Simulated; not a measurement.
# Mn2Co6, PBEsol: a self-consistent calculation at fixed positions

Program: an electronic-structure code (development build), plane waves with its own PAW datasets. The cell is a known structure type with other elements put in, at an estimated volume. It was generated, and needn't be a real material.

## Input

Lengths are in Å, energies in eV and positions fractional. Keys for the starting density, mixing and convergence are left out.

```yaml
crystal:
  lattice:
    - [5.177, 0.0, 0.0]
    - [-2.5885, 4.48341492, 0.0]
    - [0.0, 0.0, 4.17892617]
  atoms:
    - { symbol: Mn, position: [0.3333, 0.6667, 0.25] }
    - { symbol: Mn, position: [0.6666, 0.3333, 0.75] }
    - { symbol: Co, position: [0.833, 0.666, 0.25] }
    - { symbol: Co, position: [0.167, 0.833, 0.75] }
    - { symbol: Co, position: [0.334, 0.167, 0.25] }
    - { symbol: Co, position: [0.167, 0.334, 0.75] }
    - { symbol: Co, position: [0.833, 0.167, 0.25] }
    - { symbol: Co, position: [0.666, 0.833, 0.75] }
kpoints:
  mp_grid: { grid: [4, 4, 4], shift: [0.0, 0.0, 0.5] }
magnetization:
  spin_polarized: false
scf:
  occupations: { method: fermi_dirac, width: 0.0313 }
  lower_state_search: "off"
hamiltonian:
  pseudopotentials: { kind: paw }
  xc: pbesol
basis:
  ecutwfc: 420
```

## Result

- Free energy: -38292.7228 eV per cell, -4786.5904 eV per atom (its zero depends on the PAW datasets)
- Energy extrapolated to zero smearing: -38292.6886 eV per cell
- Valence electrons: 132
- k-points at the start of the run: 14
- Spin: not polarised

Electrons near each atom are the smooth valence density's integral over a sphere (radii in Å: Mn 1.40, Co 1.39). The spheres may overlap, only waves up to 11 Å⁻¹ are summed, and the values aren't ionic charges.

| Atom | Electrons |
|---|---|
| Mn 1 | 14.67 |
| Mn 2 | 14.67 |
| Co 3 | 16.80 |
| Co 4 | 16.80 |
| Co 5 | 16.80 |
| Co 6 | 16.80 |
| Co 7 | 16.80 |
| Co 8 | 16.80 |

Long-wave Fourier components of the smooth valence density, as its integral over the cell times exp(-iG·r), in electrons:

| h k l | d, Å | Re | Im |
|---|---|---|---|
| 0 1 0 | 4.483 | 1.94 | 0.00 |
| 1 0 0 | 4.483 | 1.94 | 0.00 |
| 1 -1 0 | 4.483 | 1.94 | 0.00 |
| 0 1 1 | 3.057 | -3.94 | 0.00 |
| 0 1 -1 | 3.057 | 3.94 | 0.00 |
| 1 0 1 | 3.057 | 3.94 | -0.01 |
| 1 0 -1 | 3.057 | -3.94 | 0.01 |
| 1 -1 1 | 3.057 | -3.94 | 0.01 |
| 1 -1 -1 | 3.057 | 3.94 | -0.01 |
| 1 1 0 | 2.588 | -4.39 | 0.01 |
| 1 -2 0 | 2.588 | -4.39 | 0.01 |
| 2 -1 0 | 2.588 | -4.39 | 0.01 |
| 0 2 0 | 2.242 | -39.6 | 0.00 |
| 2 0 0 | 2.242 | -39.5 | -0.01 |

This state isn't known to be the ground state.
